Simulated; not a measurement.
# Y2O2Cl2, PBEsol: a self-consistent calculation at fixed positions

Program: an electronic-structure code (development build), plane waves with its own PAW datasets. The cell is strained, with displaced atoms. It was generated, and needn't be a real material.

## Input

Lengths are in Å, energies in eV and positions fractional. Keys for the starting density, mixing and convergence are left out.

```yaml
crystal:
  lattice:
    - [3.828619, 0.05017, 0.006083]
    - [0.05017, 3.778869, 0.000951]
    - [0.010282, 0.001607, 6.631311]
  atoms:
    - { symbol: "Y", position: [0.046611, 0.468158, 0.172036] }
    - { symbol: "Y", position: [0.473349, 0.979192, 0.832096] }
    - { symbol: O, position: [0.033777, 0.977961, 0.987326] }
    - { symbol: O, position: [0.535547, 0.538538, 0.978137] }
    - { symbol: Cl, position: [0.041361, 0.514084, 0.63817] }
    - { symbol: Cl, position: [0.515222, 0.994897, 0.366388] }
kpoints:
  mp_grid: { grid: [5, 5, 3], shift: [0.0, 0.0, 0.5] }
magnetization:
  spin_polarized: false
scf:
  occupations: { method: gaussian, width: 0.0193 }
  lower_state_search: "off"
hamiltonian:
  pseudopotentials: { kind: paw }
  xc: pbesol
basis:
  ecutwfc: 420
```

## Result

- Free energy: -10846.1110 eV per cell, -1807.6852 eV per atom (its zero depends on the PAW datasets)
- Energy extrapolated to zero smearing: -10846.1110 eV per cell
- Valence electrons: 48
- k-points at the start of the run: 38
- Spin: not polarised

Electrons near each atom are the smooth valence density's integral over a sphere (radii in Å: Y 1.40, O 0.95, Cl 1.28). The spheres may overlap, only waves up to 11 Å⁻¹ are summed, and the values aren't ionic charges.

| Atom | Electrons |
|---|---|
| Y 1 | 8.94 |
| Y 2 | 9.49 |
| O 3 | 5.80 |
| O 4 | 5.80 |
| Cl 5 | 6.28 |
| Cl 6 | 6.25 |

Long-wave Fourier components of the smooth valence density, as the integral over the cell of the density times exp(-iG·r), in electrons:

| h k l | d, Å | Re | Im |
|---|---|---|---|
| 0 0 1 | 6.631 | 12.2 | 1.33 |
| 1 0 0 | 3.828 | -0.36 | -3.76 |
| 0 1 0 | 3.778 | 0.23 | 2.04 |
| 1 0 1 | 3.320 | 0.32 | -5.11 |
| 0 0 2 | 3.316 | 2.14 | 2.28 |
| 1 0 -1 | 3.311 | -0.44 | 3.46 |
| 0 1 1 | 3.283 | -1.81 | 5.08 |
| 0 1 -1 | 3.282 | 2.30 | -2.42 |
| 1 1 0 | 2.725 | -6.98 | -1.95 |
| 1 -1 0 | 2.654 | -6.15 | 1.47 |
| 1 1 1 | 2.523 | 8.00 | -2.19 |
| 1 1 -1 | 2.518 | 5.73 | -4.25 |
| 1 0 2 | 2.510 | -1.51 | -11.3 |
| 1 0 -2 | 2.502 | 1.33 | 13.5 |

This state isn't known to be the ground state.
